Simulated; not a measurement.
# FPb, r2SCAN: a self-consistent calculation at fixed positions

Program: an electronic-structure code (development build), plane waves with its own PAW datasets. The system is an isolated atom, molecule or cluster in a periodic box.

## Input

Lengths are in Å, energies in eV and positions fractional. Keys for the starting density, mixing and convergence are left out.

```yaml
crystal:
  lattice:
    - [9.98345, 0.0, 0.0]
    - [0.0, 11.742817, 0.0]
    - [0.0, 0.0, 11.482983]
  atoms:
    - { symbol: F, position: [0.258535, 0.330051, 0.468167] }
    - { symbol: Pb, position: [0.09219, 0.322612, 0.57688] }
kpoints:
  mp_grid: { grid: [1, 1, 1], shift: [0.0, 0.0, 0.0] }
magnetization:
  spin_polarized: false
scf:
  occupations: { method: methfessel_paxton, width: 0.012 }
  lower_state_search: "off"
hamiltonian:
  pseudopotentials: { kind: paw }
  xc: r2scan
basis:
  ecutwfc: 500
```

## Result

- Free energy: -12728.3444 eV per cell, -6364.1722 eV per atom (its zero depends on the PAW datasets)
- Energy extrapolated to zero smearing: -12728.3436 eV per cell
- Valence electrons: 21
- k-points at the start of the run: 1
- Spin: not polarised

Electrons near each atom are the smooth valence density's integral over a sphere (radii in Å: F 0.96, Pb 1.40). The spheres may overlap, only waves up to 11 Å⁻¹ are summed, and the values aren't ionic charges.

| Atom | Electrons |
|---|---|
| F 1 | 6.68 |
| Pb 2 | 11.90 |

Long-wave Fourier components of the smooth valence density, as its integral over the cell times exp(-iG·r), in electrons:

| h k l | d, Å | Re | Im |
|---|---|---|---|
| 0 1 0 | 11.743 | -9.17 | -17.9 |
| 0 0 1 | 11.483 | -18.6 | 4.61 |
| 1 0 0 | 9.983 | 10.3 | -14.1 |
| 0 1 1 | 8.210 | 12.0 | 14.0 |
| 0 1 -1 | 8.210 | 4.22 | 17.8 |
| 1 1 0 | 7.606 | -16.3 | -2.46 |
| 1 -1 0 | 7.606 | 7.80 | 15.2 |
| 1 0 1 | 7.534 | -7.01 | 17.7 |
| 1 0 -1 | 7.534 | -10.3 | 7.87 |
| 1 1 1 | 6.341 | 18.0 | -1.80 |
| 1 1 -1 | 6.341 | 11.0 | 5.16 |
| 1 -1 1 | 6.341 | -12.2 | -13.9 |
| 1 -1 -1 | 6.341 | -2.54 | -12.5 |
| 0 2 0 | 5.871 | -10.5 | 14.6 |

This state isn't known to be the ground state.
